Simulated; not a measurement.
# Ru2LuGe2, r2SCAN: a self-consistent calculation at fixed positions

Program: an electronic-structure code (development build), plane waves with its own PAW datasets. The cell is a known structure type with other elements put in, then strained and with its atoms displaced. It was generated, and needn't be a real material.

## Input

Lengths are in Å, energies in eV and positions fractional. Keys for the starting density, mixing and convergence are left out.

```yaml
crystal:
  lattice:
    - [4.332566, -0.034454, -0.00845]
    - [-2.196121, 3.66818, 0.02271]
    - [-0.013437, 0.033941, 6.73147]
  atoms:
    - { symbol: Ru, position: [0.34286, 0.658417, 0.639608] }
    - { symbol: Ru, position: [0.660152, 0.323544, 0.362942] }
    - { symbol: Lu, position: [0.997314, 0.000258, 0.990508] }
    - { symbol: Ge, position: [0.332767, 0.654351, 0.255636] }
    - { symbol: Ge, position: [0.684003, 0.326607, 0.734748] }
kpoints:
  mp_grid: { grid: [5, 5, 3], shift: [0.0, 0.5, 0.0] }
magnetization:
  spin_polarized: false
scf:
  occupations: { method: fermi_dirac }
  lower_state_search: "off"
hamiltonian:
  pseudopotentials: { kind: paw }
  xc: r2scan
basis:
  ecutwfc: 500
```

## Result

- Free energy: -35131.9503 eV per cell, -7026.3901 eV per atom (its zero depends on the PAW datasets)
- Energy extrapolated to zero smearing: -35131.8851 eV per cell
- Valence electrons: 85
- k-points at the start of the run: 38
- Spin: not polarised

Electrons near each atom are the smooth valence density's integral over a sphere (radii in Å: Ru 1.40, Lu 1.40, Ge 1.40). The spheres may overlap, only waves up to 11 Å⁻¹ are summed, and the values aren't ionic charges.

| Atom | Electrons |
|---|---|
| Ru 1 | 15.04 |
| Ru 2 | 15.04 |
| Lu 3 | 22.68 |
| Ge 4 | 13.13 |
| Ge 5 | 13.22 |

Long-wave Fourier components of the smooth valence density, as its integral over the cell times exp(-iG·r), in electrons:

| h k l | d, Å | Re | Im |
|---|---|---|---|
| 0 0 1 | 6.731 | 2.44 | 1.46 |
| 1 -1 0 | 3.752 | -2.86 | 2.36 |
| 1 0 0 | 3.700 | -3.00 | 0.95 |
| 0 1 0 | 3.651 | -3.23 | -1.33 |
| 0 0 2 | 3.366 | -5.96 | 1.00 |
| 1 -1 -1 | 3.289 | 22.0 | 0.45 |
| 1 -1 1 | 3.266 | 27.6 | 0.54 |
| 1 0 1 | 3.245 | 20.8 | 1.40 |
| 1 0 -1 | 3.240 | 30.3 | -2.29 |
| 0 1 1 | 3.223 | 28.4 | 2.29 |
| 0 1 -1 | 3.196 | 21.2 | -0.27 |
| 1 -1 -2 | 2.516 | 13.5 | -2.83 |
| 1 -1 2 | 2.495 | 37.2 | 0.47 |
| 1 0 2 | 2.492 | 13.2 | 2.44 |

This state isn't known to be the ground state.
